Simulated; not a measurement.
# Au2S, r2SCAN: a self-consistent calculation at fixed positions

Program: an electronic-structure code (development build), plane waves with its own PAW datasets. The cell is a known structure type with other elements put in, then strained and with its atoms displaced. It was generated, and needn't be a real material.

## Input

Lengths are in Å, energies in eV and positions fractional. Keys for the starting density, mixing and convergence are left out.

```yaml
crystal:
  lattice:
    - [1.729152, 3.115951, 0.009777]
    - [-1.676643, 3.085635, -0.094747]
    - [0.1434, -0.067303, 4.820645]
  atoms:
    - { symbol: Au, position: [0.380373, 0.287584, 0.256445] }
    - { symbol: Au, position: [0.639074, 0.664776, 0.742263] }
    - { symbol: S, position: [0.967873, 0.005607, 0.992694] }
kpoints:
  mp_grid: { grid: [6, 6, 4], shift: [0.5, 0.0, 0.0] }
magnetization:
  spin_polarized: false
scf:
  occupations: { method: fermi_dirac }
  lower_state_search: "off"
hamiltonian:
  pseudopotentials: { kind: paw }
  xc: r2scan
basis:
  ecutwfc: 500
```

## Result

- Free energy: -27230.2683 eV per cell, -9076.7561 eV per atom (its zero depends on the PAW datasets)
- Energy extrapolated to zero smearing: -27230.2442 eV per cell
- Valence electrons: 44
- k-points at the start of the run: 72
- Spin: not polarised

Electrons near each atom are the smooth valence density's integral over a sphere (radii in Å: Au 1.40, S 1.32). The spheres may overlap, only waves up to 11 Å⁻¹ are summed, and the values aren't ionic charges.

| Atom | Electrons |
|---|---|
| Au 1 | 18.10 |
| Au 2 | 18.09 |
| S 3 | 6.04 |

Long-wave Fourier components of the smooth valence density, as the integral over the cell of the density times exp(-iG·r), in electrons:

| h k l | d, Å | Re | Im |
|---|---|---|---|
| 0 0 1 | 4.812 | 2.86 | 0.19 |
| 1 1 0 | 3.099 | -7.23 | -0.43 |
| 1 0 0 | 3.005 | -13.6 | 1.52 |
| 0 1 0 | 2.958 | -6.09 | -1.38 |
| 1 1 -1 | 2.640 | -16.4 | -1.30 |
| 0 1 -1 | 2.599 | 20.8 | 2.65 |
| 1 0 1 | 2.596 | -12.2 | 1.29 |
| 1 1 1 | 2.573 | 20.4 | 2.10 |
| 1 0 -1 | 2.505 | 16.5 | -0.74 |
| 0 1 1 | 2.449 | -15.4 | -2.65 |
| 0 0 2 | 2.406 | -16.9 | -0.01 |
| 0 1 -2 | 1.931 | 4.61 | 0.46 |
| 1 1 -2 | 1.927 | 7.13 | 0.55 |
| 1 0 2 | 1.916 | 10.4 | -0.36 |

This state isn't known to be the ground state.
